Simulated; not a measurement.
# Ru4Ge4, PBEsol: a self-consistent calculation at fixed positions

Program: an electronic-structure code (development build), plane waves with its own PAW datasets. The cell is a known structure type with other elements put in, at an estimated volume. It was generated, and needn't be a real material.

## Input

Lengths are in Å, energies in eV and positions fractional. Keys for the starting density, mixing and convergence are left out.

```yaml
crystal:
  lattice:
    - [6.161223, 0.0, 0.0]
    - [0.0, 5.691675, 0.0]
    - [0.0, 0.0, 3.426621]
  atoms:
    - { symbol: Ru, position: [0.166, 0.005, 0.25] }
    - { symbol: Ru, position: [0.834, 0.995, 0.75] }
    - { symbol: Ru, position: [0.666, 0.495, 0.75] }
    - { symbol: Ru, position: [0.334, 0.505, 0.25] }
    - { symbol: Ge, position: [0.575, 0.19, 0.25] }
    - { symbol: Ge, position: [0.425, 0.81, 0.75] }
    - { symbol: Ge, position: [0.075, 0.31, 0.75] }
    - { symbol: Ge, position: [0.925, 0.69, 0.25] }
kpoints:
  mp_grid: { grid: [3, 3, 5], shift: [0.5, 0.5, 0.0] }
magnetization:
  spin_polarized: false
scf:
  occupations: { method: fermi_dirac }
  lower_state_search: "off"
hamiltonian:
  pseudopotentials: { kind: paw }
  xc: pbesol
basis:
  ecutwfc: 420
```

## Result

- Free energy: -40280.3252 eV per cell, -5035.0407 eV per atom (its zero depends on the PAW datasets)
- Energy extrapolated to zero smearing: -40280.1866 eV per cell
- Valence electrons: 120
- k-points at the start of the run: 12
- Spin: not polarised

Electrons near each atom are the smooth valence density's integral over a sphere (radii in Å: Ru 1.40, Ge 1.40). The spheres may overlap, only waves up to 11 Å⁻¹ are summed, and the values aren't ionic charges.

| Atom | Electrons |
|---|---|
| Ru 1 | 15.47 |
| Ru 2 | 15.47 |
| Ru 3 | 15.47 |
| Ru 4 | 15.47 |
| Ge 5 | 13.40 |
| Ge 6 | 13.40 |
| Ge 7 | 13.40 |
| Ge 8 | 13.40 |

Long-wave Fourier components of the smooth valence density, as the integral over the cell of the density times exp(-iG·r), in electrons:

| h k l | d, Å | Re | Im |
|---|---|---|---|
| 1 1 0 | 4.181 | 9.79 | 0.00 |
| 1 -1 0 | 4.181 | 9.79 | 0.00 |
| 2 0 0 | 3.081 | 3.57 | 0.00 |
| 1 0 1 | 2.995 | -15.8 | 0.00 |
| 1 0 -1 | 2.995 | 15.8 | 0.00 |
| 0 2 0 | 2.846 | 9.25 | 0.00 |
| 2 1 0 | 2.709 | -28.1 | 0.00 |
| 2 -1 0 | 2.709 | 28.1 | 0.00 |
| 1 1 1 | 2.650 | 29.2 | 0.00 |
| 1 1 -1 | 2.650 | -29.2 | 0.00 |
| 1 -1 1 | 2.650 | -29.2 | 0.00 |
| 1 -1 -1 | 2.650 | 29.2 | 0.00 |
| 1 2 0 | 2.584 | 9.18 | 0.00 |
| 1 -2 0 | 2.584 | -9.18 | 0.00 |

This state isn't known to be the ground state.
